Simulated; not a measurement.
# Rh2LuSi2, PBE: a self-consistent calculation at fixed positions

Program: an electronic-structure code (development build), plane waves with its own PAW datasets. The cell is strained, with displaced atoms. It was generated, and needn't be a real material.

## Input

Lengths are in Å, energies in eV and positions fractional. Keys for the starting density, mixing and convergence are left out.

```yaml
crystal:
  lattice:
    - [-0.014985, 4.019182, 0.012792]
    - [3.951335, -0.014985, 0.023954]
    - [1.938622, 1.986316, -4.940426]
  atoms:
    - { symbol: Rh, position: [0.718533, 0.223316, 0.474924] }
    - { symbol: Rh, position: [0.278185, 0.742588, 0.441711] }
    - { symbol: Lu, position: [0.043547, 0.979759, 0.998013] }
    - { symbol: Si, position: [0.399473, 0.286774, 0.236136] }
    - { symbol: Si, position: [0.564379, 0.579938, 0.696929] }
kpoints:
  mp_grid: { grid: [5, 5, 4], shift: [0.5, 0.5, 0.5] }
magnetization:
  spin_polarized: false
scf:
  occupations: { method: methfessel_paxton, width: 0.0725 }
  lower_state_search: "off"
hamiltonian:
  pseudopotentials: { kind: paw }
  xc: pbe
basis:
  ecutwfc: 420
```

## Result

- Free energy: -28812.4529 eV per cell, -5762.4906 eV per atom (its zero depends on the PAW datasets)
- Energy extrapolated to zero smearing: -28812.4524 eV per cell
- Valence electrons: 67
- k-points at the start of the run: 50
- Spin: not polarised

Electrons near each atom are the smooth valence density's integral over a sphere (radii in Å: Rh 1.40, Lu 1.40, Si 1.40). The spheres may overlap, only waves up to 11 Å⁻¹ are summed, and the values aren't ionic charges.

| Atom | Electrons |
|---|---|
| Rh 1 | 16.91 |
| Rh 2 | 17.01 |
| Lu 3 | 22.91 |
| Si 4 | 4.67 |
| Si 5 | 4.41 |

Long-wave Fourier components of the smooth valence density, as its integral over the cell times exp(-iG·r), in electrons:

| h k l | d, Å | Re | Im |
|---|---|---|---|
| 0 0 1 | 4.958 | -6.63 | -7.20 |
| 1 0 0 | 3.733 | 10.7 | -5.64 |
| 1 0 1 | 3.716 | 19.3 | -4.85 |
| 0 1 0 | 3.686 | 18.5 | 1.69 |
| 0 1 1 | 3.655 | 17.9 | 1.55 |
| 1 -1 0 | 2.828 | -3.34 | -5.07 |
| 1 1 1 | 2.807 | -1.14 | -8.41 |
| 1 0 -1 | 2.561 | 20.8 | -5.78 |
| 0 1 -1 | 2.550 | 13.4 | 2.49 |
| 1 0 2 | 2.545 | 16.3 | -3.06 |
| 0 1 2 | 2.520 | 13.5 | 1.43 |
| 0 0 2 | 2.479 | 29.1 | 8.61 |
| 1 -1 1 | 2.461 | 30.7 | -2.68 |
| 1 1 0 | 2.457 | 31.8 | -0.15 |

This state isn't known to be the ground state.
